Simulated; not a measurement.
# Mg11S4, r2SCAN: a self-consistent calculation at fixed positions

Program: an electronic-structure code (development build), plane waves with its own PAW datasets. The cell is a known structure type with other elements put in, at an estimated volume. It was generated, and needn't be a real material.

## Input

Lengths are in Å, energies in eV and positions fractional. Keys for the starting density, mixing and convergence are left out.

```yaml
crystal:
  lattice:
    - [5.459021, 0.0, 0.0]
    - [-2.475074, 9.185769, 0.0]
    - [-0.983449, -0.2014, 5.317954]
  atoms:
    - { symbol: Mg, position: [0.7196, 0.3702, 0.1802] }
    - { symbol: Mg, position: [0.2804, 0.6298, 0.8198] }
    - { symbol: Mg, position: [0.0, 0.0, 0.0] }
    - { symbol: Mg, position: [0.8932, 0.1242, 0.4833] }
    - { symbol: Mg, position: [0.1068, 0.8758, 0.5167] }
    - { symbol: S, position: [0.85543, 0.39943, 0.69743] }
    - { symbol: S, position: [0.14457, 0.60057, 0.30257] }
    - { symbol: Mg, position: [0.1705, 0.3214, 0.0547] }
    - { symbol: Mg, position: [0.8295, 0.6786, 0.9453] }
    - { symbol: Mg, position: [0.5327, 0.1255, 0.8439] }
    - { symbol: Mg, position: [0.4673, 0.8745, 0.1561] }
    - { symbol: S, position: [0.38915, 0.13307, 0.33365] }
    - { symbol: S, position: [0.61085, 0.86693, 0.66635] }
    - { symbol: Mg, position: [0.3316, 0.3717, 0.5738] }
    - { symbol: Mg, position: [0.6684, 0.6283, 0.4262] }
kpoints:
  mp_grid: { grid: [4, 2, 4], shift: [0.0, 0.0, 0.5] }
magnetization:
  spin_polarized: false
scf:
  occupations: { method: fermi_dirac }
  lower_state_search: "off"
hamiltonian:
  pseudopotentials: { kind: paw }
  xc: r2scan
basis:
  ecutwfc: 500
```

## Result

- Free energy: -24817.7517 eV per cell, -1654.5168 eV per atom (its zero depends on the PAW datasets)
- Energy extrapolated to zero smearing: -24817.6655 eV per cell
- Valence electrons: 134
- k-points at the start of the run: 16
- Spin: not polarised

Electrons near each atom are the smooth valence density's integral over a sphere (radii in Å: Mg 1.40, S 1.32). The spheres may overlap, only waves up to 11 Å⁻¹ are summed, and the values aren't ionic charges.

| Atom | Electrons |
|---|---|
| Mg 1 | 8.99 |
| Mg 2 | 8.99 |
| Mg 3 | 9.07 |
| Mg 4 | 8.93 |
| Mg 5 | 8.93 |
| S 6 | 5.38 |
| S 7 | 5.38 |
| Mg 8 | 9.05 |
| Mg 9 | 9.05 |
| Mg 10 | 8.92 |
| Mg 11 | 8.92 |
| S 12 | 5.44 |
| S 13 | 5.44 |
| Mg 14 | 9.00 |
| Mg 15 | 9.00 |

Long-wave Fourier components of the smooth valence density, as its integral over the cell times exp(-iG·r), in electrons:

| h k l | d, Å | Re | Im |
|---|---|---|---|
| 0 1 0 | 9.179 | 0.46 | 0.00 |
| 0 0 1 | 5.318 | 1.75 | 0.00 |
| 1 0 0 | 5.180 | 0.47 | 0.00 |
| 1 -1 0 | 5.123 | 4.04 | 0.00 |
| 0 1 -1 | 4.679 | 4.02 | 0.00 |
| 0 2 0 | 4.590 | -2.01 | 0.00 |
| 0 1 1 | 4.528 | -1.62 | 0.00 |
| 1 0 -1 | 4.110 | -2.89 | 0.00 |
| 1 1 0 | 4.076 | 0.28 | 0.00 |
| 1 -1 -1 | 4.030 | -2.99 | 0.00 |
| 1 -2 0 | 3.995 | -5.92 | 0.00 |
| 0 2 -1 | 3.542 | -11.9 | 0.00 |
| 1 1 -1 | 3.523 | 4.15 | 0.00 |
| 1 -1 1 | 3.423 | -11.3 | 0.00 |

This state isn't known to be the ground state.
